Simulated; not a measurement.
# Yb2Cs2Se6Zn2, PBE: a self-consistent calculation at fixed positions

Program: an electronic-structure code (development build), plane waves with its own PAW datasets. The cell is strained, with displaced atoms. It was generated, and needn't be a real material.

## Input

Lengths are in Å, energies in eV and positions fractional. Keys for the starting density, mixing and convergence are left out.

```yaml
crystal:
  lattice:
    - [4.067713, 0.0383, 0.001943]
    - [1.959857, -7.774481, -0.023313]
    - [-0.00514, -0.033248, -11.035503]
  atoms:
    - { symbol: Yb, position: [0.040227, 0.009017, 0.000538] }
    - { symbol: Yb, position: [0.003828, 0.024611, 0.504864] }
    - { symbol: Cs, position: [0.775149, 0.516986, 0.756139] }
    - { symbol: Cs, position: [0.212825, 0.49454, 0.276047] }
    - { symbol: Se, position: [0.384265, 0.195341, 0.953953] }
    - { symbol: Se, position: [0.548757, 0.769059, 0.4443] }
    - { symbol: Se, position: [0.631152, 0.756318, 0.050117] }
    - { symbol: Se, position: [0.36866, 0.20439, 0.563567] }
    - { symbol: Se, position: [0.038313, 0.865257, 0.733468] }
    - { symbol: Se, position: [0.052594, 0.062994, 0.228952] }
    - { symbol: Zn, position: [0.513637, 0.048898, 0.779224] }
    - { symbol: Zn, position: [0.533276, 0.934145, 0.273638] }
kpoints:
  mp_grid: { grid: [5, 3, 2], shift: [0.5, 0.0, 0.5] }
magnetization:
  spin_polarized: false
scf:
  occupations: { method: fermi_dirac }
  lower_state_search: "off"
hamiltonian:
  pseudopotentials: { kind: paw }
  xc: pbe
basis:
  ecutwfc: 420
```

## Result

- Free energy: -78395.0884 eV per cell, -6532.9240 eV per atom (its zero depends on the PAW datasets)
- Energy extrapolated to zero smearing: -78394.8660 eV per cell
- Valence electrons: 186
- k-points at the start of the run: 15
- Spin: not polarised

Electrons near each atom are the smooth valence density's integral over a sphere (radii in Å: Yb 1.40, Cs 1.40, Se 1.40, Zn 1.40). The spheres may overlap, only waves up to 11 Å⁻¹ are summed, and the values aren't ionic charges.

| Atom | Electrons |
|---|---|
| Yb 1 | 22.33 |
| Yb 2 | 22.22 |
| Cs 3 | 6.70 |
| Cs 4 | 6.70 |
| Se 5 | 15.37 |
| Se 6 | 15.14 |
| Se 7 | 14.95 |
| Se 8 | 15.25 |
| Se 9 | 15.12 |
| Se 10 | 15.46 |
| Zn 11 | 11.42 |
| Zn 12 | 11.77 |

Long-wave Fourier components of the smooth valence density, as its integral over the cell times exp(-iG·r), in electrons:

| h k l | d, Å | Re | Im |
|---|---|---|---|
| 0 0 1 | 11.035 | 0.59 | 1.06 |
| 0 1 0 | 7.793 | 86.0 | 3.91 |
| 0 1 1 | 6.384 | 11.2 | -1.53 |
| 0 1 -1 | 6.347 | -7.09 | -0.32 |
| 0 0 2 | 5.518 | 26.4 | -0.36 |
| 0 1 2 | 4.516 | 16.7 | -10.9 |
| 0 1 -2 | 4.490 | 21.8 | -6.96 |
| 1 0 0 | 3.954 | 5.47 | -14.1 |
| 1 1 0 | 3.917 | -1.77 | -16.7 |
| 0 2 0 | 3.896 | 21.4 | -14.3 |
| 1 0 -1 | 3.725 | -0.43 | 0.81 |
| 1 0 1 | 3.719 | 2.92 | 3.15 |
| 1 1 1 | 3.692 | -27.1 | -1.24 |
| 1 1 -1 | 3.691 | 17.7 | 0.27 |

This state isn't known to be the ground state.
